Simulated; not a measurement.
# S4Hg2Y, PBE: a self-consistent calculation at fixed positions

Program: an electronic-structure code (development build), plane waves with its own PAW datasets. The cell is a crystal's, with a point defect. It was generated, and needn't be a real material.

## Input

Lengths are in Å, energies in eV and positions fractional. Keys for the starting density, mixing and convergence are left out.

```yaml
crystal:
  lattice:
    - [6.042457, 3.457064, -0.070657]
    - [-1.970218, 3.380968, 0.002638]
    - [1.976259, 3.389431, 6.513224]
  atoms:
    - { symbol: S, position: [0.276114, 0.607497, 0.779887] }
    - { symbol: S, position: [0.776462, 0.108279, 0.76797] }
    - { symbol: S, position: [0.202918, 0.861067, 0.264346] }
    - { symbol: S, position: [0.712045, 0.377576, 0.261173] }
    - { symbol: Hg, position: [0.462354, 0.799942, 0.406124] }
    - { symbol: Hg, position: [0.96448, 0.290977, 0.412482] }
    - { symbol: "Y", position: [0.500182, 0.501714, 0.004222] }
kpoints:
  mp_grid: { grid: [3, 5, 3], shift: [0.5, 0.5, 0.0] }
magnetization:
  spin_polarized: false
scf:
  occupations: { method: fermi_dirac, width: 0.0731 }
hamiltonian:
  pseudopotentials: { kind: paw }
  xc: pbe
total_charge: -2
basis:
  ecutwfc: 420
```

## Result

- Free energy: -35070.9268 eV per cell, -5010.1324 eV per atom (its zero depends on the PAW datasets)
- Energy extrapolated to zero smearing: -35070.9020 eV per cell
- Valence electrons: 77
- k-points at the start of the run: 23
- Spin: not polarised

Electrons near each atom are the smooth valence density's integral over a sphere (radii in Å: S 1.32, Hg 1.40, Y 1.40). The spheres may overlap, only waves up to 11 Å⁻¹ are summed, and the values aren't ionic charges.

| Atom | Electrons |
|---|---|
| S 1 | 5.38 |
| S 2 | 5.52 |
| S 3 | 5.61 |
| S 4 | 5.52 |
| Hg 5 | 18.85 |
| Hg 6 | 18.93 |
| Y 7 | 8.98 |

Long-wave Fourier components of the smooth valence density, as its integral over the cell times exp(-iG·r), in electrons:

| h k l | d, Å | Re | Im |
|---|---|---|---|
| 0 0 1 | 6.546 | -20.2 | -19.3 |
| 1 0 0 | 6.198 | -8.52 | -0.22 |
| 1 0 1 | 6.095 | -9.37 | 0.35 |
| 0 1 1 | 3.750 | -6.67 | 0.63 |
| 0 1 0 | 3.748 | -5.98 | 0.04 |
| 1 0 -1 | 3.732 | -6.73 | -0.54 |
| 1 0 2 | 3.664 | -4.55 | -0.07 |
| 2 0 1 | 3.480 | -14.2 | -23.9 |
| 1 -1 0 | 3.423 | -14.2 | 24.1 |
| 1 1 1 | 3.399 | -14.5 | 23.6 |
| 0 0 2 | 3.273 | 4.89 | 26.8 |
| 2 0 0 | 3.099 | 18.3 | 10.3 |
| 2 0 2 | 3.047 | 14.1 | 23.7 |
| 1 -1 -1 | 3.047 | 13.1 | -24.2 |

This state isn't known to be the ground state.
